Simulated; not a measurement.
# KS2Fe, a composed functional: a self-consistent calculation at fixed positions

Program: an electronic-structure code (development build), plane waves with its own PAW datasets. The cell is a known structure type with other elements put in, at an estimated volume. It was generated, and needn't be a real material.

## Input

Lengths are in Å, energies in eV and positions fractional. Keys for the starting density, mixing and convergence are left out.

```yaml
crystal:
  lattice:
    - [3.5281, 0.0, 0.0]
    - [-1.76405, 3.055431, 0.0]
    - [-1.76405, 1.018477, 8.206602]
  atoms:
    - { symbol: K, position: [0.5, 0.5, 0.5], spin: 0.0 }
    - { symbol: S, position: [0.264, 0.736, 0.792], spin: 0.0 }
    - { symbol: S, position: [0.736, 0.264, 0.208], spin: 0.0 }
    - { symbol: Fe, position: [0.0, 0.0, 0.0], spin: 4.0 }
kpoints:
  mp_grid: { grid: [4, 4, 1], shift: [0, 0, 0] }
magnetization:
  spin_polarized: true
scf:
  occupations: { method: fermi_dirac, width: 0.0109 }
hamiltonian:
  pseudopotentials: { kind: paw }
  xc:
    exchange: pbe
    correlation: pbe
    exx: { coeff: 0.333, omega: 0.2 }
basis:
  ecutwfc: 420
```

## Result

The hybrid ran on the mesh above. Its free energy and density were then corrected to a 6×6×3 mesh, by adding the change that a PBE run showed between the two meshes.

- Free energy: -7825.6685 eV per cell, -1956.4171 eV per atom (its zero depends on the PAW datasets)
- Valence electrons: 37
- k-points at the start of the run: 7
- Spin: collinear
- Total spin moment of the cell: about 5.4 μB

Electrons near each atom are the smooth valence density's integral over a sphere (radii in Å: K 1.40, S 1.32, Fe 1.40). The spheres may overlap, only waves up to 11 Å⁻¹ are summed, and the values aren't ionic charges. The spin moments are the program's own, from other spheres that don't overlap.

| Atom | Electrons | Spin moment, μB |
|---|---|---|
| K 1 | 7.86 | 0.02 |
| S 2 | 5.30 | 0.33 |
| S 3 | 5.30 | 0.33 |
| Fe 4 | 14.64 | 4.10 |

Long-wave Fourier components of the smooth valence density, as the integral over the cell of the density times exp(-iG·r), in electrons:

| h k l | d, Å | Re | Im |
|---|---|---|---|
| 0 0 1 | 8.207 | 9.84 | 0.00 |
| 0 0 2 | 4.103 | 12.0 | 0.00 |
| 0 1 0 | 3.032 | 5.59 | 0.00 |
| 1 0 0 | 3.032 | 5.59 | 0.00 |
| 1 -1 -1 | 3.032 | 5.59 | 0.00 |
| 0 1 1 | 2.965 | 10.9 | 0.00 |
| 1 0 -1 | 2.965 | 10.9 | 0.00 |
| 1 -1 0 | 2.965 | 10.9 | 0.00 |
| 0 1 -1 | 2.737 | 19.3 | 0.00 |
| 1 0 1 | 2.737 | 19.3 | 0.00 |
| 1 -1 -2 | 2.737 | 19.3 | 0.00 |
| 0 0 3 | 2.736 | 2.78 | 0.00 |
| 0 1 2 | 2.596 | 4.18 | 0.00 |
| 1 0 -2 | 2.596 | 4.18 | 0.00 |

This state isn't known to be the ground state. The atoms' spin moments are those before the correction to the finer mesh. A hybrid can settle in a wrong state on a partly filled d or f shell, so these values are doubtful.
